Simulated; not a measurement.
# S4ZnIn2, r2SCAN with spin-orbit coupling: a self-consistent calculation at fixed positions

Program: an electronic-structure code (development build), plane waves with its own PAW datasets. The cell is strained, with displaced atoms. It was generated, and needn't be a real material.

## Input

Lengths are in Å, energies in eV and positions fractional. Keys for the starting density, mixing and convergence are left out.

```yaml
crystal:
  lattice:
    - [3.939721, 0.01339, -0.064733]
    - [-1.958264, 3.349467, 0.058914]
    - [-2.173702, 1.210387, 12.652801]
  atoms:
    - { symbol: S, position: [0.451535, 0.538644, 0.386647] }
    - { symbol: S, position: [0.277832, 0.633131, 0.883006] }
    - { symbol: S, position: [0.863291, 0.100702, 0.60098] }
    - { symbol: S, position: [0.933589, 0.919936, 0.092508] }
    - { symbol: Zn, position: [0.291743, 0.57659, 0.213125] }
    - { symbol: In, position: [0.139743, 0.873394, 0.48864] }
    - { symbol: In, position: [0.034155, 0.031809, 0.809635] }
kpoints:
  mp_grid: { grid: [5, 5, 2], shift: [0.0, 0.5, 0.0] }
magnetization:
  noncollinear: true
  spin_orbit: true
scf:
  occupations: { method: cold, width: 0.0793 }
hamiltonian:
  pseudopotentials: { kind: paw_fr }
  xc: r2scan
basis:
  ecutwfc: 500
```

## Result

- Free energy: -18152.6062 eV per cell, -2593.2295 eV per atom (its zero depends on the PAW datasets)
- Energy extrapolated to zero smearing: -18152.6058 eV per cell
- Valence electrons: 62
- k-points at the start of the run: 26
- Spin: spinor wavefunctions, with every site's spin moment under 0.01 μB

Electrons near each atom are the smooth valence density's integral over a sphere (radii in Å: S 1.32, Zn 1.40, In 1.40). The spheres may overlap, only waves up to 11 Å⁻¹ are summed, and the values aren't ionic charges.

| Atom | Electrons |
|---|---|
| S 1 | 5.47 |
| S 2 | 5.48 |
| S 3 | 5.36 |
| S 4 | 5.08 |
| Zn 5 | 11.04 |
| In 6 | 11.42 |
| In 7 | 11.61 |

Long-wave Fourier components of the smooth valence density, as the integral over the cell of the density times exp(-iG·r), in electrons:

| h k l | d, Å | Re | Im |
|---|---|---|---|
| 0 0 1 | 12.605 | -5.01 | -0.39 |
| 0 0 2 | 6.303 | -2.00 | 4.56 |
| 0 0 3 | 4.202 | -23.6 | 0.91 |
| 1 0 0 | 3.387 | 12.5 | -17.1 |
| 1 -1 -1 | 3.383 | -2.98 | 3.02 |
| 1 0 -1 | 3.365 | 6.21 | -9.32 |
| 0 1 0 | 3.338 | 5.95 | 11.1 |
| 0 1 1 | 3.313 | 3.11 | 13.5 |
| 1 -1 0 | 3.312 | 9.35 | 7.24 |
| 1 -1 -2 | 3.225 | -7.21 | -18.0 |
| 1 0 1 | 3.185 | -6.56 | 11.5 |
| 0 0 4 | 3.151 | 3.35 | -1.12 |
| 0 1 -1 | 3.147 | -9.91 | -16.3 |
| 1 0 -2 | 3.131 | -2.59 | 3.85 |

This state isn't known to be the ground state.
